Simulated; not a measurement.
# Al4I2La4, PBE: a self-consistent calculation at fixed positions

Program: an electronic-structure code (development build), plane waves with its own PAW datasets. The cell matches entry 1535086 of the Crystallography Open Database, at 1.004 times its volume per atom.

## Input

Lengths are in Å, energies in eV and positions fractional. Keys for the starting density, mixing and convergence are left out.

```yaml
crystal:
  lattice:
    - [4.378049, 0.0, 0.0]
    - [-2.189025, 3.791502, 0.0]
    - [0.0, 0.0, 17.630165]
  atoms:
    - { symbol: Al, position: [0.6667, 0.3333, 0.006] }
    - { symbol: Al, position: [0.3334, 0.6667, 0.506] }
    - { symbol: Al, position: [0.6667, 0.3333, 0.494] }
    - { symbol: Al, position: [0.3333, 0.6666, 0.994] }
    - { symbol: I, position: [0.3333, 0.6667, 0.25] }
    - { symbol: I, position: [0.6666, 0.3333, 0.75] }
    - { symbol: La, position: [0.0, 0.0, 0.11982] }
    - { symbol: La, position: [0.0, 0.0, 0.61982] }
    - { symbol: La, position: [0.0, 0.0, 0.38018] }
    - { symbol: La, position: [0.0, 0.0, 0.88018] }
kpoints:
  mp_grid: { grid: [5, 5, 1], shift: [0.0, 0.0, 0.5] }
magnetization:
  spin_polarized: false
scf:
  occupations: { method: fermi_dirac, width: 0.0212 }
  lower_state_search: "off"
hamiltonian:
  pseudopotentials: { kind: paw }
  xc: pbe
basis:
  ecutwfc: 420
```

## Result

- Free energy: -42184.1094 eV per cell, -4218.4109 eV per atom (its zero depends on the PAW datasets)
- Energy extrapolated to zero smearing: -42184.0955 eV per cell
- Valence electrons: 90
- k-points at the start of the run: 13
- Spin: not polarised

Electrons near each atom are the smooth valence density's integral over a sphere (radii in Å: Al 1.40, I 1.40, La 1.40). The spheres may overlap, only waves up to 11 Å⁻¹ are summed, and the values aren't ionic charges.

| Atom | Electrons |
|---|---|
| Al 1 | 2.24 |
| Al 2 | 2.24 |
| Al 3 | 2.24 |
| Al 4 | 2.24 |
| I 5 | 15.14 |
| I 6 | 15.14 |
| La 7 | 8.20 |
| La 8 | 8.20 |
| La 9 | 8.20 |
| La 10 | 8.20 |

Long-wave Fourier components of the smooth valence density, as its integral over the cell times exp(-iG·r), in electrons:

| h k l | d, Å | Re | Im |
|---|---|---|---|
| 0 0 2 | 8.815 | -18.8 | 0.00 |
| 0 0 4 | 4.407 | 5.73 | 0.00 |
| 0 1 0 | 3.792 | 7.93 | 0.00 |
| 1 -1 0 | 3.792 | 7.92 | 0.00 |
| 1 0 0 | 3.792 | 7.92 | 0.00 |
| 0 1 1 | 3.707 | 20.3 | 0.00 |
| 0 1 -1 | 3.707 | -20.3 | 0.00 |
| 1 -1 1 | 3.707 | 20.3 | 0.01 |
| 1 -1 -1 | 3.707 | -20.3 | -0.01 |
| 1 0 1 | 3.707 | -20.3 | -0.01 |
| 1 0 -1 | 3.707 | 20.3 | 0.01 |
| 0 1 2 | 3.483 | 10.9 | 0.00 |
| 0 1 -2 | 3.483 | 10.9 | 0.00 |
| 1 -1 2 | 3.483 | 10.9 | 0.00 |

This state isn't known to be the ground state.
